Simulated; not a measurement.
# Rb2SrCl6, PBE: a self-consistent calculation at fixed positions

Program: an electronic-structure code (development build), plane waves with its own PAW datasets. The cell is disordered. It was generated, and needn't be a real material.

## Input

Lengths are in Å, energies in eV and positions fractional. Keys for the starting density, mixing and convergence are left out.

```yaml
crystal:
  lattice:
    - [8.188802, -1.12623, -0.267103]
    - [-0.038528, 5.063765, 1.054366]
    - [-0.243276, -0.149356, 7.447829]
  atoms:
    - { symbol: Rb, position: [0.478191, 0.805543, 0.027666] }
    - { symbol: Rb, position: [0.674941, 0.50649, 0.640027] }
    - { symbol: Sr, position: [0.046744, 0.499647, 0.342434] }
    - { symbol: Cl, position: [0.331802, 0.086772, 0.595206] }
    - { symbol: Cl, position: [0.704226, 0.099064, 0.342357] }
    - { symbol: Cl, position: [0.317368, 0.192908, 0.241649] }
    - { symbol: Cl, position: [0.208956, 0.598079, 0.713982] }
    - { symbol: Cl, position: [0.991047, 0.660681, 0.921839] }
    - { symbol: Cl, position: [0.014549, 0.087858, 0.061325] }
kpoints:
  mp_grid: { grid: [3, 4, 3], shift: [0.5, 0.0, 0.0] }
magnetization:
  spin_polarized: false
scf:
  occupations: { method: fermi_dirac }
  lower_state_search: "off"
hamiltonian:
  pseudopotentials: { kind: paw }
  xc: pbe
basis:
  ecutwfc: 420
```

## Result

- Free energy: -16565.6796 eV per cell, -1840.6311 eV per atom (its zero depends on the PAW datasets)
- Energy extrapolated to zero smearing: -16565.5702 eV per cell
- Valence electrons: 70
- k-points at the start of the run: 19
- Spin: not polarised

Electrons near each atom are the smooth valence density's integral over a sphere (radii in Å: Rb 1.40, Sr 1.40, Cl 1.28). The spheres may overlap, only waves up to 11 Å⁻¹ are summed, and the values aren't ionic charges.

| Atom | Electrons |
|---|---|
| Rb 1 | 7.44 |
| Rb 2 | 7.44 |
| Sr 3 | 7.88 |
| Cl 4 | 6.13 |
| Cl 5 | 6.18 |
| Cl 6 | 6.17 |
| Cl 7 | 6.14 |
| Cl 8 | 6.13 |
| Cl 9 | 6.12 |

Long-wave Fourier components of the smooth valence density, as its integral over the cell times exp(-iG·r), in electrons:

| h k l | d, Å | Re | Im |
|---|---|---|---|
| 1 0 0 | 8.175 | 3.75 | -8.45 |
| 0 0 1 | 7.321 | -0.22 | -3.76 |
| 1 0 -1 | 5.553 | 4.01 | 1.18 |
| 1 0 1 | 5.359 | 5.85 | -4.53 |
| 0 1 0 | 5.035 | -2.54 | -0.33 |
| 1 -1 0 | 4.580 | -8.25 | -2.54 |
| 0 1 1 | 4.542 | -5.23 | 0.15 |
| 1 -1 -1 | 4.244 | -4.05 | 5.94 |
| 2 0 0 | 4.087 | 2.63 | -3.87 |
| 1 1 0 | 4.044 | -9.39 | -0.59 |
| 0 1 -1 | 3.842 | 15.5 | 17.3 |
| 1 1 1 | 3.743 | 5.84 | 2.53 |
| 0 0 2 | 3.660 | -1.34 | -3.74 |
| 2 0 -1 | 3.624 | 15.2 | 10.1 |

This state isn't known to be the ground state.
